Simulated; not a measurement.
# KNdS2, PBE: a self-consistent calculation at fixed positions

Program: an electronic-structure code (development build), plane waves with its own PAW datasets. The cell is strained, with displaced atoms. It was generated, and needn't be a real material.

## Input

Lengths are in Å, energies in eV and positions fractional. Keys for the starting density, mixing and convergence are left out.

```yaml
crystal:
  lattice:
    - [4.129393, -0.036736, 0.088267]
    - [-2.096511, 3.713956, -0.072119]
    - [-1.92051, 1.193561, 7.429012]
  atoms:
    - { symbol: K, position: [0.001511, 0.037394, 0.99736] }
    - { symbol: Nd, position: [0.471842, 0.483634, 0.497222] }
    - { symbol: S, position: [0.199311, 0.739439, 0.728195] }
    - { symbol: S, position: [0.777668, 0.250549, 0.304547] }
kpoints:
  mp_grid: { grid: [5, 5, 3], shift: [0.0, 0.5, 0.5] }
magnetization:
  spin_polarized: false
scf:
  occupations: { method: fermi_dirac }
  lower_state_search: "off"
hamiltonian:
  pseudopotentials: { kind: paw }
  xc: pbe
basis:
  ecutwfc: 420
```

## Result

- Free energy: -10678.4331 eV per cell, -2669.6083 eV per atom (its zero depends on the PAW datasets)
- Energy extrapolated to zero smearing: -10678.1090 eV per cell
- Valence electrons: 35
- k-points at the start of the run: 38
- Spin: not polarised

Electrons near each atom are the smooth valence density's integral over a sphere (radii in Å: K 1.40, Nd 1.40, S 1.32). The spheres may overlap, only waves up to 11 Å⁻¹ are summed, and the values aren't ionic charges.

| Atom | Electrons |
|---|---|
| K 1 | 7.85 |
| Nd 2 | 11.45 |
| S 3 | 5.29 |
| S 4 | 5.37 |

Long-wave Fourier components of the smooth valence density, as its integral over the cell times exp(-iG·r), in electrons:

| h k l | d, Å | Re | Im |
|---|---|---|---|
| 0 0 1 | 7.477 | -6.63 | 0.23 |
| 0 0 2 | 3.738 | 7.82 | 1.83 |
| 0 1 0 | 3.654 | -2.52 | -2.22 |
| 1 -1 -1 | 3.558 | -1.95 | 0.79 |
| 1 0 0 | 3.548 | -0.19 | -1.31 |
| 1 -1 0 | 3.498 | 6.66 | 1.58 |
| 0 1 1 | 3.494 | 6.75 | 0.17 |
| 1 0 -1 | 3.379 | 6.61 | -0.08 |
| 0 1 -1 | 3.106 | 17.4 | 0.04 |
| 1 0 1 | 3.056 | 16.6 | 1.16 |
| 1 -1 -2 | 2.987 | 16.4 | 2.48 |
| 1 -1 1 | 2.884 | 0.71 | 0.46 |
| 0 1 2 | 2.832 | 1.01 | -2.23 |
| 1 0 -2 | 2.758 | -0.12 | -0.74 |

This state isn't known to be the ground state.
